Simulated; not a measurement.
# Sc3PrBi2, PBE: a self-consistent calculation at fixed positions

Program: an electronic-structure code (development build), plane waves with its own PAW datasets. The cell is a known structure type with other elements put in, then strained and with its atoms displaced. It was generated, and needn't be a real material.

## Input

Lengths are in Å, energies in eV and positions fractional. Keys for the starting density, mixing and convergence are left out.

```yaml
crystal:
  lattice:
    - [2.494374, 4.218411, 0.006887]
    - [-2.442198, 4.188287, 0.013042]
    - [-0.009805, 0.01833, 7.748699]
  atoms:
    - { symbol: Sc, position: [0.286082, 0.350364, 0.634375] }
    - { symbol: Sc, position: [0.680613, 0.679712, 0.358705] }
    - { symbol: Sc, position: [0.967285, 0.061148, 0.49096] }
    - { symbol: Pr, position: [0.02101, 0.94406, 0.963163] }
    - { symbol: Bi, position: [0.39912, 0.313693, 0.257648] }
    - { symbol: Bi, position: [0.649773, 0.640953, 0.749568] }
kpoints:
  mp_grid: { grid: [4, 4, 3], shift: [0.5, 0.0, 0.5] }
magnetization:
  spin_polarized: true
scf:
  occupations: { method: fermi_dirac }
hamiltonian:
  pseudopotentials: { kind: paw }
  xc: pbe
basis:
  ecutwfc: 420
```

## Result

- Free energy: -38137.0825 eV per cell, -6356.1804 eV per atom (its zero depends on the PAW datasets)
- Energy extrapolated to zero smearing: -38136.8946 eV per cell
- Valence electrons: 76
- k-points at the start of the run: 24
- Spin: collinear
- Total spin moment of the cell: about 4.3 μB

Electrons near each atom are the smooth valence density's integral over a sphere (radii in Å: Sc 1.40, Pr 1.40, Bi 1.40). The spheres may overlap, only waves up to 11 Å⁻¹ are summed, and the values aren't ionic charges. The spin moments are the program's own, from other spheres that don't overlap.

| Atom | Electrons | Spin moment, μB |
|---|---|---|
| Sc 1 | 9.69 | 0.24 |
| Sc 2 | 9.70 | 0.27 |
| Sc 3 | 9.69 | 0.44 |
| Pr 4 | 10.44 | 2.40 |
| Bi 5 | 13.06 | -0.02 |
| Bi 6 | 13.08 | -0.02 |

Long-wave Fourier components of the smooth valence density, as its integral over the cell times exp(-iG·r), in electrons:

| h k l | d, Å | Re | Im |
|---|---|---|---|
| 0 0 1 | 7.749 | -12.6 | 1.77 |
| 1 0 0 | 4.280 | -4.05 | 2.31 |
| 0 1 0 | 4.234 | -3.97 | -1.01 |
| 1 1 0 | 4.203 | 0.30 | 0.32 |
| 0 0 2 | 3.874 | -7.92 | 5.10 |
| 1 0 1 | 3.747 | 0.61 | 2.91 |
| 1 0 -1 | 3.746 | 5.83 | -6.29 |
| 0 1 1 | 3.723 | -2.58 | 3.41 |
| 0 1 -1 | 3.708 | 12.4 | 7.41 |
| 1 1 1 | 3.702 | 15.7 | 3.40 |
| 1 1 -1 | 3.687 | -3.74 | 1.26 |
| 1 0 2 | 2.873 | 11.0 | -0.15 |
| 1 0 -2 | 2.872 | 32.5 | -2.67 |
| 0 1 2 | 2.865 | 8.43 | 3.47 |

This state isn't known to be the ground state. An open f shell has many self-consistent states, and a run often ends in a higher one.
